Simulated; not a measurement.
# La3Mg3Tl3, PBE: a self-consistent calculation at fixed positions

Program: an electronic-structure code (development build), plane waves with its own PAW datasets. The cell is strained, with displaced atoms. It was generated, and needn't be a real material.

## Input

Lengths are in Å, energies in eV and positions fractional. Keys for the starting density, mixing and convergence are left out.

```yaml
crystal:
  lattice:
    - [7.790889, -0.11921, 0.029322]
    - [-3.998683, 6.875602, -0.007346]
    - [0.017933, 0.005166, 4.809812]
  atoms:
    - { symbol: La, position: [0.422927, 0.008538, 0.986684] }
    - { symbol: La, position: [0.569353, 0.54569, 0.017611] }
    - { symbol: La, position: [0.982562, 0.420988, 0.995085] }
    - { symbol: Mg, position: [0.759269, 0.038702, 0.487735] }
    - { symbol: Mg, position: [0.215811, 0.290305, 0.487769] }
    - { symbol: Mg, position: [0.038158, 0.795722, 0.443838] }
    - { symbol: Tl, position: [0.987177, 0.989318, 0.01177] }
    - { symbol: Tl, position: [0.677769, 0.359538, 0.518421] }
    - { symbol: Tl, position: [0.304543, 0.650644, 0.460464] }
kpoints:
  mp_grid: { grid: [3, 3, 4], shift: [0.0, 0.5, 0.0] }
magnetization:
  spin_polarized: false
scf:
  occupations: { method: gaussian, width: 0.0504 }
  lower_state_search: "off"
hamiltonian:
  pseudopotentials: { kind: paw }
  xc: pbe
basis:
  ecutwfc: 420
```

## Result

- Free energy: -58856.3360 eV per cell, -6539.5929 eV per atom (its zero depends on the PAW datasets)
- Energy extrapolated to zero smearing: -58856.3345 eV per cell
- Valence electrons: 102
- k-points at the start of the run: 19
- Spin: not polarised

Electrons near each atom are the smooth valence density's integral over a sphere (radii in Å: La 1.40, Mg 1.40, Tl 1.40). The spheres may overlap, only waves up to 11 Å⁻¹ are summed, and the values aren't ionic charges.

| Atom | Electrons |
|---|---|
| La 1 | 8.17 |
| La 2 | 8.20 |
| La 3 | 8.23 |
| Mg 4 | 8.88 |
| Mg 5 | 8.99 |
| Mg 6 | 8.93 |
| Tl 7 | 11.42 |
| Tl 8 | 11.50 |
| Tl 9 | 11.51 |

Long-wave Fourier components of the smooth valence density, as its integral over the cell times exp(-iG·r), in electrons:

| h k l | d, Å | Re | Im |
|---|---|---|---|
| 1 -1 0 | 6.852 | 0.05 | 0.68 |
| 0 1 0 | 6.814 | -0.80 | -3.27 |
| 1 0 0 | 6.675 | 6.87 | -0.98 |
| 0 0 1 | 4.810 | -13.3 | -6.26 |
| 1 -2 0 | 3.977 | 3.56 | 3.57 |
| 1 -1 1 | 3.947 | 7.75 | -6.11 |
| 0 1 1 | 3.934 | 11.6 | 1.10 |
| 1 -1 -1 | 3.927 | 5.81 | -2.87 |
| 0 1 -1 | 3.925 | 1.95 | 1.68 |
| 1 0 1 | 3.916 | -1.44 | 0.01 |
| 2 -1 0 | 3.894 | 14.5 | -1.88 |
| 1 0 -1 | 3.888 | 4.70 | 5.71 |
| 1 1 0 | 3.873 | 18.5 | 6.88 |
| 2 -2 0 | 3.426 | 0.27 | 0.87 |

This state isn't known to be the ground state.
